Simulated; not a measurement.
# CaMg2As2, a composed functional: a self-consistent calculation at fixed positions

Program: an electronic-structure code (development build), plane waves with its own PAW datasets. The cell matches entry 7221199 of the Crystallography Open Database, at 1.018 times its volume per atom.

## Input

Lengths are in Å, energies in eV and positions fractional. Keys for the starting density, mixing and convergence are left out.

```yaml
crystal:
  lattice:
    - [2.182828, 3.780768, 0.0]
    - [-2.182828, 3.780768, 0.0]
    - [0.0, 0.0, 7.172148]
  atoms:
    - { symbol: Ca, position: [0.0, 0.0, 0.0] }
    - { symbol: Mg, position: [0.3333, 0.3334, 0.6342] }
    - { symbol: Mg, position: [0.6667, 0.6666, 0.3658] }
    - { symbol: As, position: [0.3333, 0.3334, 0.2507] }
    - { symbol: As, position: [0.6667, 0.6666, 0.7493] }
kpoints:
  mp_grid: { grid: [5, 5, 3], shift: [0.0, 0.0, 0.5] }
magnetization:
  spin_polarized: false
scf:
  occupations: { method: fermi_dirac }
  lower_state_search: "off"
hamiltonian:
  pseudopotentials: { kind: paw }
  xc: { exchange: { slater: 0.82, pbe: 0.18 }, correlation: lyp }
basis:
  ecutwfc: 420
```

## Result

- Free energy: -15077.9770 eV per cell, -3015.5954 eV per atom (its zero depends on the PAW datasets)
- Energy extrapolated to zero smearing: -15077.9769 eV per cell
- Valence electrons: 60
- k-points at the start of the run: 24
- Spin: not polarised

Electrons near each atom are the smooth valence density's integral over a sphere (radii in Å: Ca 1.40, Mg 1.40, As 1.40). The spheres may overlap, only waves up to 11 Å⁻¹ are summed, and the values aren't ionic charges.

| Atom | Electrons |
|---|---|
| Ca 1 | 8.41 |
| Mg 2 | 9.02 |
| Mg 3 | 9.02 |
| As 4 | 14.18 |
| As 5 | 14.18 |

Long-wave Fourier components of the smooth valence density, as its integral over the cell times exp(-iG·r), in electrons:

| h k l | d, Å | Re | Im |
|---|---|---|---|
| 0 0 1 | 7.172 | -3.61 | 0.00 |
| 0 1 0 | 3.781 | -12.8 | 0.00 |
| 1 0 0 | 3.781 | -12.8 | 0.00 |
| 1 1 0 | 3.781 | -12.8 | 0.00 |
| 0 0 2 | 3.586 | -18.0 | 0.00 |
| 0 1 1 | 3.345 | 1.85 | 0.00 |
| 0 1 -1 | 3.345 | 20.3 | 0.00 |
| 1 0 1 | 3.345 | 1.84 | 0.00 |
| 1 0 -1 | 3.345 | 20.3 | 0.00 |
| 1 1 1 | 3.345 | 20.3 | 0.00 |
| 1 1 -1 | 3.345 | 1.84 | 0.00 |
| 0 1 2 | 2.602 | 3.51 | 0.00 |
| 0 1 -2 | 2.602 | 26.0 | 0.00 |
| 1 0 2 | 2.602 | 3.49 | 0.00 |

This state isn't known to be the ground state.
